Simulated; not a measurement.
# CrO6, r2SCAN: a self-consistent calculation at fixed positions

Program: an electronic-structure code (development build), plane waves with its own PAW datasets. The system is an isolated atom, molecule or cluster in a periodic box.

## Input

Lengths are in Å, energies in eV and positions fractional. Keys for the starting density, mixing and convergence are left out.

```yaml
crystal:
  lattice:
    - [14.866008, 0.0, 0.0]
    - [0.0, 14.866008, 0.0]
    - [0.0, 0.0, 14.866008]
  atoms:
    - { symbol: Cr, position: [0.5, 0.5, 0.5] }
    - { symbol: O, position: [0.630539446, 0.5, 0.5] }
    - { symbol: O, position: [0.5, 0.630539446, 0.5] }
    - { symbol: O, position: [0.369460554, 0.5, 0.5] }
    - { symbol: O, position: [0.5, 0.369460554, 0.5] }
    - { symbol: O, position: [0.5, 0.5, 0.630539446] }
    - { symbol: O, position: [0.5, 0.5, 0.369460554] }
kpoints:
  mp_grid: { grid: [1, 1, 1], shift: [0.0, 0.0, 0.0] }
magnetization:
  spin_polarized: false
scf:
  occupations: { method: fermi_dirac, width: 0.0187 }
  lower_state_search: "off"
hamiltonian:
  pseudopotentials: { kind: paw }
  xc: r2scan
basis:
  ecutwfc: 500
```

## Result

- Free energy: -6769.7097 eV per cell, -967.1014 eV per atom (its zero depends on the PAW datasets)
- Energy extrapolated to zero smearing: -6769.7097 eV per cell
- Valence electrons: 50
- k-points at the start of the run: 1
- Spin: not polarised

Electrons near each atom are the smooth valence density's integral over a sphere (radii in Å: Cr 1.40, O 0.95). The spheres may overlap, only waves up to 11 Å⁻¹ are summed, and the values aren't ionic charges.

| Atom | Electrons |
|---|---|
| Cr 1 | 14.23 |
| O 2 | 5.24 |
| O 3 | 5.24 |
| O 4 | 5.24 |
| O 5 | 5.24 |
| O 6 | 5.24 |
| O 7 | 5.24 |

Long-wave Fourier components of the smooth valence density, as its integral over the cell times exp(-iG·r), in electrons:

| h k l | d, Å | Re | Im |
|---|---|---|---|
| 0 0 1 | 14.866 | -45.4 | 0.00 |
| 0 1 0 | 14.866 | -45.4 | 0.00 |
| 1 0 0 | 14.866 | -45.4 | 0.00 |
| 0 1 1 | 10.512 | 40.8 | 0.00 |
| 0 1 -1 | 10.512 | 40.8 | 0.00 |
| 1 0 1 | 10.512 | 40.8 | 0.00 |
| 1 0 -1 | 10.512 | 40.8 | 0.00 |
| 1 1 0 | 10.512 | 40.8 | 0.00 |
| 1 -1 0 | 10.512 | 40.8 | 0.00 |
| 1 1 1 | 8.583 | -36.5 | 0.00 |
| 1 1 -1 | 8.583 | -36.5 | 0.00 |
| 1 -1 1 | 8.583 | -36.5 | 0.00 |
| 1 -1 -1 | 8.583 | -36.5 | 0.00 |
| 0 0 2 | 7.433 | 34.6 | 0.00 |

This state isn't known to be the ground state.
